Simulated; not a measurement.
# PdCoCl4, r2SCAN: a self-consistent calculation at fixed positions

Program: an electronic-structure code (development build), plane waves with its own PAW datasets. The cell is a crystal's, with a point defect. It was generated, and needn't be a real material.

## Input

Lengths are in Å, energies in eV and positions fractional. Keys for the starting density, mixing and convergence are left out.

```yaml
crystal:
  lattice:
    - [3.775476, -0.026441, 0.004499]
    - [-0.023179, 3.326154, -0.013708]
    - [0.01299, -0.045146, 11.096412]
  atoms:
    - { symbol: Pd, position: [0.026636, 0.480902, 0.004679] }
    - { symbol: Co, position: [0.518409, 0.98111, 0.49753] }
    - { symbol: Cl, position: [0.184537, 0.011759, 0.134601] }
    - { symbol: Cl, position: [0.339513, 0.506202, 0.6344] }
    - { symbol: Cl, position: [0.66095, 0.498079, 0.37084] }
    - { symbol: Cl, position: [0.839228, 0.012099, 0.867447] }
  symmetry: { detect: false, time_reversal: true }
kpoints:
  mp_grid: { grid: [5, 5, 2], shift: [0.5, 0.0, 0.0] }
magnetization:
  spin_polarized: true
scf:
  occupations: { method: fermi_dirac, width: 0.0492 }
  lower_state_search: "off"
hamiltonian:
  pseudopotentials: { kind: paw }
  xc: r2scan
total_charge: -1
basis:
  ecutwfc: 500
```

## Result

- Free energy: -16449.6719 eV per cell, -2741.6120 eV per atom (its zero depends on the PAW datasets)
- Energy extrapolated to zero smearing: -16449.6577 eV per cell
- Valence electrons: 64
- k-points at the start of the run: 26
- Spin: collinear
- Total spin moment of the cell: about 2.0 μB

Electrons near each atom are the smooth valence density's integral over a sphere (radii in Å: Pd 1.40, Co 1.39, Cl 1.28). The spheres may overlap, only waves up to 11 Å⁻¹ are summed, and the values aren't ionic charges. The spin moments are the program's own, from other spheres that don't overlap.

| Atom | Electrons | Spin moment, μB |
|---|---|---|
| Pd 1 | 17.52 | -0.30 |
| Co 2 | 16.50 | 2.18 |
| Cl 3 | 6.41 | -0.06 |
| Cl 4 | 6.32 | 0.09 |
| Cl 5 | 6.38 | 0.09 |
| Cl 6 | 6.33 | -0.05 |

Long-wave Fourier components of the smooth valence density, as its integral over the cell times exp(-iG·r), in electrons:

| h k l | d, Å | Re | Im |
|---|---|---|---|
| 0 0 1 | 11.096 | 0.73 | -0.66 |
| 0 0 2 | 5.548 | 28.6 | -0.40 |
| 1 0 0 | 3.775 | -1.10 | -0.96 |
| 0 0 3 | 3.699 | -0.51 | -2.03 |
| 1 0 1 | 3.576 | 31.8 | -3.80 |
| 1 0 -1 | 3.571 | 32.2 | -4.14 |
| 0 1 0 | 3.326 | 0.48 | -0.44 |
| 0 1 -1 | 3.193 | -14.5 | -3.51 |
| 0 1 1 | 3.179 | -14.8 | -3.42 |
| 1 0 2 | 3.124 | -13.8 | -0.82 |
| 1 0 -2 | 3.118 | 11.8 | 0.42 |
| 0 1 -2 | 2.863 | 0.76 | -0.89 |
| 0 1 2 | 2.842 | 0.85 | 1.18 |
| 0 0 4 | 2.774 | 10.7 | 0.03 |

This state isn't known to be the ground state.
